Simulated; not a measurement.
# S2O8H4, PBE: a self-consistent calculation at fixed positions

Program: an electronic-structure code (development build), plane waves with its own PAW datasets. The cell is a slab in vacuum. It was generated, and needn't be a real material.

## Input

Lengths are in Å, energies in eV and positions fractional. Keys for the starting density, mixing and convergence are left out.

```yaml
crystal:
  lattice:
    - [4.65776, 0.0, 0.0]
    - [-2.000449, 8.041361, 0.0]
    - [0.0, 0.0, 20.147754]
  atoms:
    - { symbol: S, position: [0.438991, 0.818089, 0.53727926] }
    - { symbol: S, position: [0.006874, 0.305827, 0.50730237] }
    - { symbol: O, position: [0.328374, 0.860871, 0.47541958] }
    - { symbol: O, position: [0.679081, 0.745412, 0.53781838] }
    - { symbol: O, position: [0.10951, 0.258746, 0.57115198] }
    - { symbol: O, position: [0.755802, 0.373475, 0.50936518] }
    - { symbol: O, position: [0.498703, 0.976801, 0.57811675] }
    - { symbol: O, position: [0.199473, 0.698471, 0.5731501] }
    - { symbol: O, position: [0.936122, 0.142935, 0.46866972] }
    - { symbol: O, position: [0.248276, 0.423638, 0.47137873] }
    - { symbol: H, position: [0.070457, 0.875204, 0.42188325] }
    - { symbol: H, position: [0.998469, 0.716335, 0.56974282] }
    - { symbol: H, position: [0.819199, 0.146538, 0.42929122] }
    - { symbol: H, position: [0.429067, 0.403093, 0.47752031] }
kpoints:
  mp_grid: { grid: [4, 3, 1], shift: [0.0, 0.0, 0.0] }
magnetization:
  spin_polarized: false
scf:
  occupations: { method: fermi_dirac }
  lower_state_search: "off"
hamiltonian:
  pseudopotentials: { kind: paw }
  xc: pbe
efield:
  axis: 3
  dipole_correction: true
basis:
  ecutwfc: 420
```

## Result

- Free energy: -6396.6207 eV per cell, -456.9015 eV per atom (its zero depends on the PAW datasets)
- Energy extrapolated to zero smearing: -6396.5452 eV per cell
- Valence electrons: 64
- k-points at the start of the run: 7
- Spin: not polarised

Electrons near each atom are the smooth valence density's integral over a sphere (radii in Å: S 1.32, O 0.95, H 0.66). The spheres may overlap, only waves up to 11 Å⁻¹ are summed, and the values aren't ionic charges.

| Atom | Electrons |
|---|---|
| S 1 | 10.64 |
| S 2 | 10.35 |
| O 3 | 5.94 |
| O 4 | 6.03 |
| O 5 | 5.88 |
| O 6 | 6.00 |
| O 7 | 5.75 |
| O 8 | 6.10 |
| O 9 | 6.06 |
| O 10 | 6.17 |
| H 11 | 0.37 |
| H 12 | 0.98 |
| H 13 | 1.04 |
| H 14 | 1.21 |

Long-wave Fourier components of the smooth valence density, as its integral over the cell times exp(-iG·r), in electrons:

| h k l | d, Å | Re | Im |
|---|---|---|---|
| 0 0 1 | 20.148 | -60.5 | 7.87 |
| 0 0 2 | 10.074 | 50.8 | -13.6 |
| 0 1 0 | 8.041 | 2.12 | -0.50 |
| 0 1 1 | 7.468 | -4.70 | 1.97 |
| 0 1 -1 | 7.468 | 1.73 | -0.26 |
| 0 0 3 | 6.716 | -37.2 | 15.6 |
| 0 1 2 | 6.285 | 5.74 | -3.61 |
| 0 1 -2 | 6.285 | -6.16 | 0.01 |
| 0 1 3 | 5.155 | -5.39 | 4.85 |
| 0 1 -3 | 5.155 | 10.3 | 1.26 |
| 0 0 4 | 5.037 | 22.6 | -13.7 |
| 1 0 0 | 4.520 | 1.94 | -7.88 |
| 1 -1 0 | 4.423 | -11.1 | 17.5 |
| 1 0 1 | 4.410 | -0.54 | 5.20 |

This state isn't known to be the ground state.
